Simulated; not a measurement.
# BaB2O5Cu, r2SCAN with spin-orbit coupling: a self-consistent calculation at fixed positions

Program: an electronic-structure code (development build), plane waves with its own PAW datasets. The cell is strained, with displaced atoms. It was generated, and needn't be a real material.

## Input

Lengths are in Å, energies in eV and positions fractional. Keys for the starting density, mixing and convergence are left out.

```yaml
crystal:
  lattice:
    - [3.331646, 4.588246, 0.022707]
    - [3.276373, -4.549135, -0.103082]
    - [0.481721, -0.051627, -3.943878]
  atoms:
    - { symbol: Ba, position: [0.018261, 0.988588, 0.985212] }
    - { symbol: B, position: [0.489371, 0.842601, 0.565237] }
    - { symbol: B, position: [0.128976, 0.525214, 0.389884] }
    - { symbol: O, position: [0.253954, 0.758922, 0.483275] }
    - { symbol: O, position: [0.53276, 0.098835, 0.726649] }
    - { symbol: O, position: [0.92095, 0.441388, 0.226447] }
    - { symbol: O, position: [0.667638, 0.748851, 0.535254] }
    - { symbol: O, position: [0.246774, 0.339769, 0.443418] }
    - { symbol: Cu, position: [0.589598, 0.406856, 0.506162] }
kpoints:
  mp_grid: { grid: [4, 4, 5], shift: [0.0, 0.5, 0.5] }
magnetization:
  noncollinear: true
  spin_orbit: true
scf:
  occupations: { method: cold, width: 0.0543 }
hamiltonian:
  pseudopotentials: { kind: paw_fr }
  xc: r2scan
basis:
  ecutwfc: 500
```

## Result

- Free energy: -15743.3309 eV per cell, -1749.2590 eV per atom (its zero depends on the PAW datasets)
- Energy extrapolated to zero smearing: -15743.3307 eV per cell
- Valence electrons: 65
- k-points at the start of the run: 40
- Spin: spinor wavefunctions, with every site's spin moment under 0.01 μB

Electrons near each atom are the smooth valence density's integral over a sphere (radii in Å: Ba 1.40, B 1.15, O 0.95, Cu 1.40). The spheres may overlap, only waves up to 11 Å⁻¹ are summed, and the values aren't ionic charges.

| Atom | Electrons |
|---|---|
| Ba 1 | 7.33 |
| B 2 | 5.26 |
| B 3 | 5.31 |
| O 4 | 6.12 |
| O 5 | 5.77 |
| O 6 | 5.86 |
| O 7 | 6.00 |
| O 8 | 5.87 |
| Cu 9 | 19.46 |

Long-wave Fourier components of the smooth valence density, as the integral over the cell of the density times exp(-iG·r), in electrons:

| h k l | d, Å | Re | Im |
|---|---|---|---|
| 1 0 0 | 5.362 | -11.8 | 4.28 |
| 0 1 0 | 5.284 | -11.9 | -5.93 |
| 1 -1 0 | 4.567 | 3.55 | -11.1 |
| 0 0 1 | 3.937 | -28.6 | -0.52 |
| 0 1 1 | 3.363 | 17.1 | 12.3 |
| 1 0 1 | 3.324 | 18.3 | -12.9 |
| 1 1 0 | 3.275 | 7.69 | -0.30 |
| 1 0 -1 | 3.041 | 22.2 | 7.89 |
| 1 -1 -1 | 3.024 | -6.51 | 5.65 |
| 0 1 -1 | 2.985 | 17.4 | -7.53 |
| 1 -1 1 | 2.942 | -2.13 | 8.09 |
| 2 -1 0 | 2.777 | 4.68 | 14.5 |
| 1 -2 0 | 2.745 | 5.90 | 10.9 |
| 1 1 1 | 2.701 | -11.6 | 0.07 |

A later search on this cell and these settings reached a lower state, so the state above isn't the ground state.
